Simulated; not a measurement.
# Cl4Mn4Ru4, LDA: a self-consistent calculation at fixed positions

Program: an electronic-structure code (development build), plane waves with its own PAW datasets. The cell is a known structure type with other elements put in, then strained and with its atoms displaced. It was generated, and needn't be a real material.

## Input

Lengths are in Å, energies in eV and positions fractional. Keys for the starting density, mixing and convergence are left out.

```yaml
crystal:
  lattice:
    - [6.192274, -0.094269, 0.028436]
    - [-0.060187, 4.10012, -0.208836]
    - [0.032717, -0.376335, 7.574529]
  atoms:
    - { symbol: Cl, position: [0.737722, 0.2816, 0.408988] }
    - { symbol: Cl, position: [0.776453, 0.723609, 0.874544] }
    - { symbol: Cl, position: [0.294756, 0.243447, 0.125556] }
    - { symbol: Cl, position: [0.237213, 0.733818, 0.632982] }
    - { symbol: Mn, position: [0.033896, 0.248749, 0.849392] }
    - { symbol: Mn, position: [0.466305, 0.780179, 0.330419] }
    - { symbol: Mn, position: [0.512132, 0.24835, 0.681521] }
    - { symbol: Mn, position: [0.967039, 0.761941, 0.176255] }
    - { symbol: Ru, position: [0.136805, 0.23827, 0.428973] }
    - { symbol: Ru, position: [0.354034, 0.742081, 0.943767] }
    - { symbol: Ru, position: [0.644412, 0.260885, 0.065433] }
    - { symbol: Ru, position: [0.879156, 0.757778, 0.580015] }
kpoints:
  mp_grid: { grid: [3, 5, 3], shift: [0.5, 0.5, 0.0] }
magnetization:
  spin_polarized: false
scf:
  occupations: { method: cold, width: 0.0497 }
  lower_state_search: "off"
hamiltonian:
  pseudopotentials: { kind: paw }
  xc: lda
basis:
  ecutwfc: 420
```

## Result

- Free energy: -42557.5575 eV per cell, -3546.4631 eV per atom (its zero depends on the PAW datasets)
- Energy extrapolated to zero smearing: -42557.5569 eV per cell
- Valence electrons: 152
- k-points at the start of the run: 23
- Spin: not polarised

Electrons near each atom are the smooth valence density's integral over a sphere (radii in Å: Cl 1.28, Mn 1.40, Ru 1.40). The spheres may overlap, only waves up to 11 Å⁻¹ are summed, and the values aren't ionic charges.

| Atom | Electrons |
|---|---|
| Cl 1 | 6.31 |
| Cl 2 | 6.33 |
| Cl 3 | 6.47 |
| Cl 4 | 6.39 |
| Mn 5 | 14.16 |
| Mn 6 | 14.08 |
| Mn 7 | 14.11 |
| Mn 8 | 14.07 |
| Ru 9 | 14.99 |
| Ru 10 | 15.04 |
| Ru 11 | 15.10 |
| Ru 12 | 15.22 |

Long-wave Fourier components of the smooth valence density, as its integral over the cell times exp(-iG·r), in electrons:

| h k l | d, Å | Re | Im |
|---|---|---|---|
| 0 0 1 | 7.545 | 2.34 | 0.48 |
| 1 0 0 | 6.190 | 1.30 | -2.80 |
| 1 0 1 | 4.801 | -6.77 | 2.24 |
| 1 0 -1 | 4.770 | -6.53 | -1.32 |
| 0 1 0 | 4.083 | 1.53 | -0.22 |
| 0 0 2 | 3.773 | 6.57 | 0.73 |
| 0 1 -1 | 3.752 | -12.6 | 1.90 |
| 1 -1 0 | 3.455 | 0.13 | -5.54 |
| 0 1 1 | 3.450 | 7.92 | -3.96 |
| 1 1 0 | 3.364 | 0.38 | 1.77 |
| 1 -1 1 | 3.252 | -11.7 | 2.63 |
| 1 0 2 | 3.231 | 17.5 | 1.53 |
| 1 0 -2 | 3.212 | -13.5 | -1.25 |
| 1 1 -1 | 3.167 | 18.7 | -0.54 |

This state isn't known to be the ground state.
